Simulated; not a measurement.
# Mg3Tb, a composed functional: a self-consistent calculation at fixed positions

Program: an electronic-structure code (development build), plane waves with its own PAW datasets. The cell matches entry 1532744 of the Crystallography Open Database, at 1.010 times its volume per atom.

## Input

Lengths are in Å, energies in eV and positions fractional. Keys for the starting density, mixing and convergence are left out.

```yaml
crystal:
  lattice:
    - [0.0, 3.66072665, 3.66072665]
    - [3.66072665, 0.0, 3.66072665]
    - [3.66072665, 3.66072665, 0.0]
  atoms:
    - { symbol: Mg, position: [0.5, 0.5, 0.5] }
    - { symbol: Tb, position: [0.0, 0.0, 0.0] }
    - { symbol: Mg, position: [0.25, 0.25, 0.25] }
    - { symbol: Mg, position: [0.75, 0.75, 0.75] }
kpoints:
  mp_grid: { grid: [4, 4, 4], shift: [0.0, 0.0, 0.0] }
magnetization:
  spin_polarized: false
scf:
  occupations: { method: gaussian, width: 0.0197 }
  lower_state_search: "off"
hamiltonian:
  pseudopotentials: { kind: paw }
  xc: { exchange: { b88: 0.87, slater: 0.13 }, correlation: lyp }
basis:
  ecutwfc: 420
```

## Result

- Free energy: -15685.1343 eV per cell, -3921.2836 eV per atom (its zero depends on the PAW datasets)
- Energy extrapolated to zero smearing: -15685.1265 eV per cell
- Valence electrons: 49
- k-points at the start of the run: 8
- Spin: not polarised

Electrons near each atom are the smooth valence density's integral over a sphere (radii in Å: Mg 1.40, Tb 1.40). The spheres may overlap, only waves up to 11 Å⁻¹ are summed, and the values aren't ionic charges.

| Atom | Electrons |
|---|---|
| Mg 1 | 8.90 |
| Tb 2 | 16.92 |
| Mg 3 | 8.97 |
| Mg 4 | 8.97 |

Long-wave Fourier components of the smooth valence density, as its integral over the cell times exp(-iG·r), in electrons:

| h k l | d, Å | Re | Im |
|---|---|---|---|
| 0 0 1 | 4.227 | 6.18 | 0.00 |
| 0 1 0 | 4.227 | 6.18 | 0.00 |
| 1 0 0 | 4.227 | 6.18 | 0.00 |
| 1 1 1 | 4.227 | 6.18 | 0.00 |
| 0 1 1 | 3.661 | 5.56 | 0.00 |
| 1 0 1 | 3.661 | 5.56 | 0.00 |
| 1 1 0 | 3.661 | 5.56 | 0.00 |
| 0 1 -1 | 2.588 | 30.1 | 0.00 |
| 1 0 -1 | 2.588 | 30.1 | 0.00 |
| 1 1 2 | 2.588 | 30.1 | 0.00 |
| 1 -1 0 | 2.588 | 30.1 | 0.00 |
| 1 2 1 | 2.588 | 30.1 | 0.00 |
| 2 1 1 | 2.588 | 30.1 | 0.00 |
| 0 1 2 | 2.208 | 2.76 | 0.00 |

A later search on this cell and these settings reached a state 103 meV per atom lower, so the state above isn't the ground state.
